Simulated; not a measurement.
# Cl2O2Am2, PBE: a self-consistent calculation at fixed positions

Program: an electronic-structure code (development build), plane waves with its own PAW datasets. The cell matches entry 4124687 of the Crystallography Open Database, at 1.028 times its volume per atom.

## Input

Lengths are in Å, energies in eV and positions fractional. Keys for the starting density, mixing and convergence are left out.

```yaml
crystal:
  lattice:
    - [4.036708, 0.0, 0.0]
    - [0.0, 4.036708, 0.0]
    - [0.0, 0.0, 6.84222]
  atoms:
    - { symbol: Cl, position: [0.0, 0.5, 0.635] }
    - { symbol: Cl, position: [0.5, 0.0, 0.365] }
    - { symbol: O, position: [0.0, 0.0, 0.0] }
    - { symbol: O, position: [0.5, 0.5, 0.0] }
    - { symbol: Am, position: [0.0, 0.5, 0.18] }
    - { symbol: Am, position: [0.5, 0.0, 0.82] }
kpoints:
  mp_grid: { grid: [5, 5, 3], shift: [0.0, 0.0, 0.5] }
magnetization:
  spin_polarized: false
scf:
  occupations: { method: fermi_dirac }
  lower_state_search: "off"
hamiltonian:
  pseudopotentials: { kind: paw }
  xc: pbe
basis:
  ecutwfc: 420
```

## Result

- Free energy: -34527.2468 eV per cell, -5754.5411 eV per atom (its zero depends on the PAW datasets)
- Energy extrapolated to zero smearing: -34526.6379 eV per cell
- Valence electrons: 60
- k-points at the start of the run: 12
- Spin: not polarised

Electrons near each atom are the smooth valence density's integral over a sphere (radii in Å: Cl 1.28, O 0.95, Am 1.40). The spheres may overlap, only waves up to 11 Å⁻¹ are summed, and the values aren't ionic charges.

| Atom | Electrons |
|---|---|
| Cl 1 | 6.23 |
| Cl 2 | 6.23 |
| O 3 | 5.67 |
| O 4 | 5.67 |
| Am 5 | 14.32 |
| Am 6 | 14.32 |

Long-wave Fourier components of the smooth valence density, as the integral over the cell of the density times exp(-iG·r), in electrons:

| h k l | d, Å | Re | Im |
|---|---|---|---|
| 0 0 1 | 6.842 | 15.7 | 0.00 |
| 0 1 1 | 3.477 | 0.00 | 11.7 |
| 0 1 -1 | 3.477 | 0.00 | -11.7 |
| 1 0 1 | 3.477 | 0.00 | -11.7 |
| 1 0 -1 | 3.477 | 0.00 | 11.7 |
| 0 0 2 | 3.421 | -3.79 | 0.00 |
| 1 1 0 | 2.854 | -14.1 | 0.00 |
| 1 -1 0 | 2.854 | -14.1 | 0.00 |
| 1 1 1 | 2.634 | 5.74 | 0.00 |
| 1 1 -1 | 2.634 | 5.74 | 0.00 |
| 1 -1 1 | 2.634 | 5.74 | 0.00 |
| 1 -1 -1 | 2.634 | 5.74 | 0.00 |
| 0 1 2 | 2.610 | 0.00 | 16.8 |
| 0 1 -2 | 2.610 | 0.00 | -16.8 |

This state isn't known to be the ground state.
